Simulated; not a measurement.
# Cu4Sc4O8, PBE +U: a self-consistent calculation at fixed positions

Program: an electronic-structure code (development build), plane waves with its own PAW datasets. The cell matches entry 4000157 of the Crystallography Open Database, at 1.000 times its volume per atom.

## Input

Lengths are in Å, energies in eV and positions fractional. Keys for the starting density, mixing and convergence are left out.

```yaml
crystal:
  lattice:
    - [6.43350064, 0.0, 0.0]
    - [-1.60837516, 2.78578999, 0.0]
    - [0.0, 0.0, 11.41059739]
  atoms:
    - { symbol: Cu, position: [0.16665, 0.6667, 0.25] }
    - { symbol: Cu, position: [0.66665, 0.6667, 0.25] }
    - { symbol: Cu, position: [0.3333, 0.3333, 0.75] }
    - { symbol: Cu, position: [0.8333, 0.3333, 0.75] }
    - { symbol: Sc, position: [0.0, 0.0, 0.0] }
    - { symbol: Sc, position: [0.5, 0.0, 0.0] }
    - { symbol: Sc, position: [0.0, 0.0, 0.5] }
    - { symbol: Sc, position: [0.5, 0.0, 0.5] }
    - { symbol: O, position: [0.16665, 0.6667, 0.08941] }
    - { symbol: O, position: [0.66665, 0.6667, 0.08941] }
    - { symbol: O, position: [0.3333, 0.3333, 0.58941] }
    - { symbol: O, position: [0.8333, 0.3333, 0.58941] }
    - { symbol: O, position: [0.16665, 0.6667, 0.41059] }
    - { symbol: O, position: [0.66665, 0.6667, 0.41059] }
    - { symbol: O, position: [0.33335, 0.3334, 0.91059] }
    - { symbol: O, position: [0.83335, 0.3334, 0.91059] }
kpoints:
  mp_grid: { grid: [3, 6, 2], shift: [0.5, 0.0, 0.0] }
magnetization:
  spin_polarized: false
scf:
  occupations: { method: fermi_dirac }
hamiltonian:
  pseudopotentials: { kind: paw }
  xc: pbe
  hubbard:
    projectors: all-electron-ortho-atomic
    sites: [{ species: Cu, l: d, u_eff: 5.95 }]
basis:
  ecutwfc: 420
```

## Result

- Free energy: -39598.4396 eV per cell, -2474.9025 eV per atom (its zero depends on the PAW datasets)
- Energy extrapolated to zero smearing: -39598.4396 eV per cell
- Valence electrons: 168
- k-points at the start of the run: 20
- Spin: not polarised

Electrons near each atom are the smooth valence density's integral over a sphere (radii in Å: Cu 1.40, Sc 1.40, O 0.95). The spheres may overlap, only waves up to 11 Å⁻¹ are summed, and the values aren't ionic charges.

| Atom | Electrons |
|---|---|
| Cu 1 | 19.03 |
| Cu 2 | 19.03 |
| Cu 3 | 19.03 |
| Cu 4 | 19.03 |
| Sc 5 | 9.96 |
| Sc 6 | 9.96 |
| Sc 7 | 9.96 |
| Sc 8 | 9.96 |
| O 9 | 5.78 |
| O 10 | 5.78 |
| O 11 | 5.78 |
| O 12 | 5.78 |
| O 13 | 5.78 |
| O 14 | 5.78 |
| O 15 | 5.78 |
| O 16 | 5.78 |

Eigenvalues of the Hubbard occupation matrices (for one spin):

- Cu 1 3d: 0.89 1.00 1.00 1.00 1.00
- Cu 2 3d: 0.89 1.00 1.00 1.00 1.00
- Cu 3 3d: 0.89 1.00 1.00 1.00 1.00
- Cu 4 3d: 0.89 1.00 1.00 1.00 1.00

Long-wave Fourier components of the smooth valence density, as its integral over the cell times exp(-iG·r), in electrons:

| h k l | d, Å | Re | Im |
|---|---|---|---|
| 0 0 2 | 5.705 | -14.2 | 0.00 |
| 0 0 4 | 2.853 | 59.7 | 0.00 |
| 0 1 0 | 2.786 | -21.8 | 0.00 |
| 2 0 0 | 2.786 | -21.8 | -0.01 |
| 2 -1 0 | 2.786 | -21.8 | -0.01 |
| 0 1 1 | 2.706 | 63.5 | 0.00 |
| 0 1 -1 | 2.706 | -63.5 | 0.00 |
| 2 0 1 | 2.706 | -63.5 | -0.02 |
| 2 0 -1 | 2.706 | 63.5 | 0.02 |
| 2 -1 1 | 2.706 | 63.5 | 0.02 |
| 2 -1 -1 | 2.706 | -63.5 | -0.02 |
| 0 1 2 | 2.503 | 41.1 | 0.00 |
| 0 1 -2 | 2.503 | 41.1 | 0.00 |
| 2 0 2 | 2.503 | 41.1 | 0.01 |

This state isn't known to be the ground state.
